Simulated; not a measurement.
# YKS2, a composed functional: a self-consistent calculation at fixed positions

Program: an electronic-structure code (development build), plane waves with its own PAW datasets. The cell is strained, with displaced atoms. It was generated, and needn't be a real material.

## Input

Lengths are in Å, energies in eV and positions fractional. Keys for the starting density, mixing and convergence are left out.

```yaml
crystal:
  lattice:
    - [4.044831, 0.013458, 0.005178]
    - [-2.010761, 3.512199, -0.008394]
    - [0.001623, -2.358107, 7.346971]
  atoms:
    - { symbol: "Y", position: [0.433287, 0.946412, 0.465317] }
    - { symbol: K, position: [0.963781, 0.017272, 0.028452] }
    - { symbol: S, position: [0.26454, 0.456924, 0.709143] }
    - { symbol: S, position: [0.772465, 0.553967, 0.295495] }
kpoints:
  mp_grid: { grid: [5, 5, 3], shift: [0.5, 0.5, 0.0] }
magnetization:
  spin_polarized: false
scf:
  occupations: { method: fermi_dirac }
  lower_state_search: "off"
hamiltonian:
  pseudopotentials: { kind: paw }
  xc: { exchange: { b88: 0.79, pbe: 0.21 }, correlation: lda }
basis:
  ecutwfc: 420
```

## Result

- Free energy: -7315.6204 eV per cell, -1828.9051 eV per atom (its zero depends on the PAW datasets)
- Energy extrapolated to zero smearing: -7315.6204 eV per cell
- Valence electrons: 32
- k-points at the start of the run: 38
- Spin: not polarised

Electrons near each atom are the smooth valence density's integral over a sphere (radii in Å: Y 1.40, K 1.40, S 1.32). The spheres may overlap, only waves up to 11 Å⁻¹ are summed, and the values aren't ionic charges.

| Atom | Electrons |
|---|---|
| Y 1 | 8.87 |
| K 2 | 7.88 |
| S 3 | 5.34 |
| S 4 | 5.58 |

Long-wave Fourier components of the smooth valence density, as the integral over the cell of the density times exp(-iG·r), in electrons:

| h k l | d, Å | Re | Im |
|---|---|---|---|
| 0 0 1 | 7.343 | -4.24 | -3.24 |
| 0 0 2 | 3.671 | 5.05 | 0.80 |
| 0 1 -1 | 3.477 | -0.57 | -0.36 |
| 1 0 0 | 3.473 | 0.23 | -1.17 |
| 1 -1 0 | 3.451 | 1.26 | 1.17 |
| 1 0 -1 | 3.350 | 4.58 | 4.07 |
| 0 1 0 | 3.349 | 4.87 | 1.57 |
| 1 -1 1 | 3.337 | 4.61 | 3.24 |
| 0 1 -2 | 2.970 | 15.4 | 0.68 |
| 1 0 1 | 2.965 | 14.3 | 2.62 |
| 1 -1 -1 | 2.947 | 14.0 | 1.47 |
| 1 0 -2 | 2.748 | 1.41 | 2.38 |
| 0 1 1 | 2.745 | 2.98 | -3.92 |
| 1 -1 2 | 2.744 | 1.77 | -2.57 |

This state isn't known to be the ground state.
